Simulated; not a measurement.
# In8Pt2Pr2, PBE: a self-consistent calculation at fixed positions

Program: an electronic-structure code (development build), plane waves with its own PAW datasets. The cell is a known structure type with other elements put in, then strained and with its atoms displaced. It was generated, and needn't be a real material.

## Input

Lengths are in Å, energies in eV and positions fractional. Keys for the starting density, mixing and convergence are left out.

```yaml
crystal:
  lattice:
    - [4.465842, 0.000898, 0.000637]
    - [2.231248, -8.32324, 0.00774]
    - [-0.001077, 0.006741, -7.556449]
  atoms:
    - { symbol: In, position: [0.491149, 0.993669, 0.992095] }
    - { symbol: In, position: [0.497833, 0.985436, 0.493888] }
    - { symbol: Pt, position: [0.785799, 0.4948, 0.746059] }
    - { symbol: Pt, position: [0.240875, 0.557855, 0.239794] }
    - { symbol: In, position: [0.297493, 0.353429, 0.964856] }
    - { symbol: In, position: [0.6808, 0.634135, 0.449371] }
    - { symbol: In, position: [0.679962, 0.644613, 0.053503] }
    - { symbol: In, position: [0.336331, 0.336956, 0.555543] }
    - { symbol: Pr, position: [0.103308, 0.769546, 0.752609] }
    - { symbol: Pr, position: [0.902461, 0.263317, 0.252443] }
    - { symbol: In, position: [0.924046, 0.134366, 0.761188] }
    - { symbol: In, position: [0.064746, 0.88463, 0.251335] }
kpoints:
  mp_grid: { grid: [4, 2, 3], shift: [0.0, 0.5, 0.0] }
magnetization:
  spin_polarized: false
scf:
  occupations: { method: fermi_dirac }
  lower_state_search: "off"
hamiltonian:
  pseudopotentials: { kind: paw }
  xc: pbe
basis:
  ecutwfc: 420
```

## Result

- Free energy: -83701.9910 eV per cell, -6975.1659 eV per atom (its zero depends on the PAW datasets)
- Energy extrapolated to zero smearing: -83701.5004 eV per cell
- Valence electrons: 166
- k-points at the start of the run: 12
- Spin: not polarised

Electrons near each atom are the smooth valence density's integral over a sphere (radii in Å: In 1.40, Pt 1.40, Pr 1.40). The spheres may overlap, only waves up to 11 Å⁻¹ are summed, and the values aren't ionic charges.

| Atom | Electrons |
|---|---|
| In 1 | 11.50 |
| In 2 | 11.49 |
| Pt 3 | 17.05 |
| Pt 4 | 17.07 |
| In 5 | 11.57 |
| In 6 | 11.65 |
| In 7 | 11.64 |
| In 8 | 11.50 |
| Pr 9 | 10.42 |
| Pr 10 | 10.43 |
| In 11 | 11.50 |
| In 12 | 11.54 |

Long-wave Fourier components of the smooth valence density, as its integral over the cell times exp(-iG·r), in electrons:

| h k l | d, Å | Re | Im |
|---|---|---|---|
| 0 1 0 | 8.324 | -20.1 | 4.56 |
| 0 0 1 | 7.556 | 1.74 | -0.82 |
| 0 1 -1 | 5.600 | -12.7 | -1.13 |
| 0 1 1 | 5.590 | 11.5 | 1.46 |
| 1 0 0 | 4.314 | -0.68 | -0.66 |
| 1 1 0 | 4.313 | -8.01 | -5.08 |
| 0 2 0 | 4.162 | 17.0 | -3.55 |
| 0 0 2 | 3.778 | -11.4 | -1.04 |
| 1 1 -1 | 3.747 | -10.9 | 6.40 |
| 1 0 1 | 3.747 | -12.7 | -0.68 |
| 1 0 -1 | 3.746 | 17.2 | -4.44 |
| 1 1 1 | 3.744 | 9.29 | -4.33 |
| 0 2 -1 | 3.648 | 3.15 | -1.44 |
| 0 2 1 | 3.643 | -1.66 | -0.49 |

This state isn't known to be the ground state.
